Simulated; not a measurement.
# Hg5Sr, a composed functional: a self-consistent calculation at fixed positions

Program: an electronic-structure code (development build), plane waves with its own PAW datasets. The cell is a known structure type with other elements put in, at an estimated volume, with no exact symmetry. It was generated, and needn't be a real material.

## Input

Lengths are in Å, energies in eV and positions fractional. Keys for the starting density, mixing and convergence are left out.

```yaml
crystal:
  lattice:
    - [6.26915389, -0.00399738, 4.489e-05]
    - [-3.13803862, 5.42956674, -0.00106344]
    - [3.492e-05, -0.00092677, 4.83390277]
  atoms:
    - { symbol: Hg, position: [0.308122, 0.680754, 0.037481] }
    - { symbol: Hg, position: [0.664678, 0.310056, 0.993653] }
    - { symbol: Sr, position: [0.995083, 0.952723, 0.011563] }
    - { symbol: Hg, position: [0.52316, 0.017495, 0.501975] }
    - { symbol: Hg, position: [0.521175, 0.510461, 0.519922] }
    - { symbol: Hg, position: [0.990825, 0.496232, 0.461936] }
kpoints:
  mp_grid: { grid: [4, 4, 4], shift: [0.0, 0.0, 0.5] }
magnetization:
  spin_polarized: false
scf:
  occupations: { method: fermi_dirac, width: 0.0738 }
  lower_state_search: "off"
hamiltonian:
  pseudopotentials: { kind: paw }
  xc: { exchange: r2scan, correlation: pbe }
basis:
  ecutwfc: 500
```

## Result

- Free energy: -72685.6816 eV per cell, -12114.2803 eV per atom (its zero depends on the PAW datasets)
- Energy extrapolated to zero smearing: -72685.6506 eV per cell
- Valence electrons: 110
- k-points at the start of the run: 32
- Spin: not polarised

Electrons near each atom are the smooth valence density's integral over a sphere (radii in Å: Hg 1.40, Sr 1.40). The spheres may overlap, only waves up to 11 Å⁻¹ are summed, and the values aren't ionic charges.

| Atom | Electrons |
|---|---|
| Hg 1 | 18.64 |
| Hg 2 | 18.63 |
| Sr 3 | 7.93 |
| Hg 4 | 18.61 |
| Hg 5 | 18.56 |
| Hg 6 | 18.63 |

Long-wave Fourier components of the smooth valence density, as its integral over the cell times exp(-iG·r), in electrons:

| h k l | d, Å | Re | Im |
|---|---|---|---|
| 1 -1 0 | 5.432 | -32.5 | -4.35 |
| 0 1 0 | 5.428 | -23.7 | 0.66 |
| 1 0 0 | 5.426 | -24.4 | 4.69 |
| 0 0 1 | 4.834 | -9.46 | -5.30 |
| 1 -1 1 | 3.611 | 3.58 | 4.67 |
| 1 -1 -1 | 3.611 | -1.87 | -8.47 |
| 0 1 -1 | 3.611 | 4.45 | -0.67 |
| 1 0 -1 | 3.610 | 11.2 | -0.48 |
| 0 1 1 | 3.609 | 11.4 | 4.50 |
| 1 0 1 | 3.609 | 3.90 | -10.1 |
| 1 -2 0 | 3.136 | 15.7 | -2.65 |
| 2 -1 0 | 3.135 | 16.5 | 1.53 |
| 1 1 0 | 3.132 | 17.4 | 4.18 |
| 2 -2 0 | 2.716 | 34.4 | -3.97 |

This state isn't known to be the ground state.
